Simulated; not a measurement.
# CH4, B3LYP5: a self-consistent calculation at fixed positions

Program: an electronic-structure code (development build), plane waves with its own PAW datasets. The system is an isolated atom, molecule or cluster in a periodic box.

## Input

Lengths are in Å, energies in eV and positions fractional. Keys for the starting density, mixing and convergence are left out.

```yaml
crystal:
  lattice:
    - [11.77237, 0.0, 0.0]
    - [0.0, 11.739664, 0.0]
    - [0.0, 0.0, 11.733049]
  atoms:
    - { symbol: C, position: [0.502491211, 0.497898157, 0.49628474] }
    - { symbol: H, position: [0.440506574, 0.461412834, 0.542748849] }
    - { symbol: H, position: [0.459075293, 0.558266172, 0.441982861] }
    - { symbol: H, position: [0.554830976, 0.441733828, 0.442178835] }
    - { symbol: H, position: [0.559493426, 0.553442555, 0.558017139] }
kpoints:
  mp_grid: { grid: [1, 1, 1], shift: [0, 0, 0] }
magnetization:
  spin_polarized: false
scf:
  occupations: { method: gaussian, width: 0.0432 }
hamiltonian:
  pseudopotentials: { kind: paw }
  xc: b3lyp5
basis:
  ecutwfc: 420
```

## Result

- Free energy: -316.4614 eV per cell, -63.2923 eV per atom (its zero depends on the PAW datasets)
- Valence electrons: 8
- k-points at the start of the run: 1
- Spin: not polarised

Electrons near each atom are the smooth valence density's integral over a sphere (radii in Å: C 1.06, H 0.66). The spheres may overlap, only waves up to 11 Å⁻¹ are summed, and the values aren't ionic charges.

| Atom | Electrons |
|---|---|
| C 1 | 4.59 |
| H 2 | 0.99 |
| H 3 | 0.89 |
| H 4 | 0.86 |
| H 5 | 0.77 |

Long-wave Fourier components of the smooth valence density, as its integral over the cell times exp(-iG·r), in electrons:

| h k l | d, Å | Re | Im |
|---|---|---|---|
| 1 0 0 | 11.772 | -7.53 | 0.15 |
| 0 1 0 | 11.740 | -7.54 | 0.03 |
| 0 0 1 | 11.733 | -7.53 | -0.17 |
| 1 1 0 | 8.313 | 7.11 | -0.17 |
| 1 -1 0 | 8.313 | 7.11 | -0.10 |
| 1 0 1 | 8.310 | 7.09 | 0.05 |
| 1 0 -1 | 8.310 | 7.11 | -0.31 |
| 0 1 1 | 8.299 | 7.06 | 0.13 |
| 0 1 -1 | 8.299 | 7.15 | -0.17 |
| 1 1 1 | 6.783 | -6.65 | -0.13 |
| 1 1 -1 | 6.783 | -6.74 | 0.41 |
| 1 -1 1 | 6.783 | -6.73 | 0.05 |
| 1 -1 -1 | 6.783 | -6.67 | 0.14 |
| 2 0 0 | 5.886 | 6.29 | -0.24 |

This state isn't known to be the ground state.
